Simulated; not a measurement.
# Cl4Ir, r2SCAN: a self-consistent calculation at fixed positions

Program: an electronic-structure code (development build), plane waves with its own PAW datasets. The cell is a known structure type with other elements put in, then strained and with its atoms displaced. It was generated, and needn't be a real material.

## Input

Lengths are in Å, energies in eV and positions fractional. Keys for the starting density, mixing and convergence are left out.

```yaml
crystal:
  lattice:
    - [3.946253, 4.147013, -0.025717]
    - [4.008659, -4.206443, 0.046891]
    - [-0.009506, 0.031045, -3.577509]
  atoms:
    - { symbol: Cl, position: [0.189952, 0.799492, 0.482313] }
    - { symbol: Cl, position: [0.804742, 0.178629, 0.475182] }
    - { symbol: Ir, position: [0.015781, 0.031416, 0.015329] }
    - { symbol: Cl, position: [0.270917, 0.29462, 0.976335] }
    - { symbol: Cl, position: [0.708081, 0.728112, 0.992942] }
kpoints:
  mp_grid: { grid: [3, 3, 5], shift: [0.0, 0.5, 0.0] }
magnetization:
  spin_polarized: false
scf:
  occupations: { method: fermi_dirac, width: 0.0724 }
  lower_state_search: "off"
hamiltonian:
  pseudopotentials: { kind: paw }
  xc: r2scan
basis:
  ecutwfc: 500
```

## Result

- Free energy: -16284.7803 eV per cell, -3256.9561 eV per atom (its zero depends on the PAW datasets)
- Energy extrapolated to zero smearing: -16284.7311 eV per cell
- Valence electrons: 45
- k-points at the start of the run: 23
- Spin: not polarised

Electrons near each atom are the smooth valence density's integral over a sphere (radii in Å: Cl 1.28, Ir 1.40). The spheres may overlap, only waves up to 11 Å⁻¹ are summed, and the values aren't ionic charges.

| Atom | Electrons |
|---|---|
| Cl 1 | 6.17 |
| Cl 2 | 6.30 |
| Ir 3 | 16.18 |
| Cl 4 | 6.42 |
| Cl 5 | 6.15 |

Long-wave Fourier components of the smooth valence density, as its integral over the cell times exp(-iG·r), in electrons:

| h k l | d, Å | Re | Im |
|---|---|---|---|
| 0 1 0 | 5.803 | 15.9 | -2.24 |
| 1 0 0 | 5.718 | 16.0 | -1.43 |
| 1 -1 0 | 4.176 | 15.0 | 2.91 |
| 1 1 0 | 3.977 | 12.0 | -2.81 |
| 0 0 1 | 3.577 | 11.3 | -1.46 |
| 0 1 -1 | 3.067 | 5.75 | -0.56 |
| 1 0 1 | 3.044 | 6.49 | -2.45 |
| 0 1 1 | 3.024 | 5.73 | -3.47 |
| 1 0 -1 | 3.021 | 5.65 | 0.33 |
| 0 2 0 | 2.902 | -1.83 | -3.43 |
| 2 0 0 | 2.859 | -1.42 | -2.76 |
| 1 -1 1 | 2.740 | 19.3 | 1.79 |
| 1 -1 -1 | 2.694 | 18.6 | 1.19 |
| 1 1 -1 | 2.666 | -2.32 | -0.89 |

This state isn't known to be the ground state.
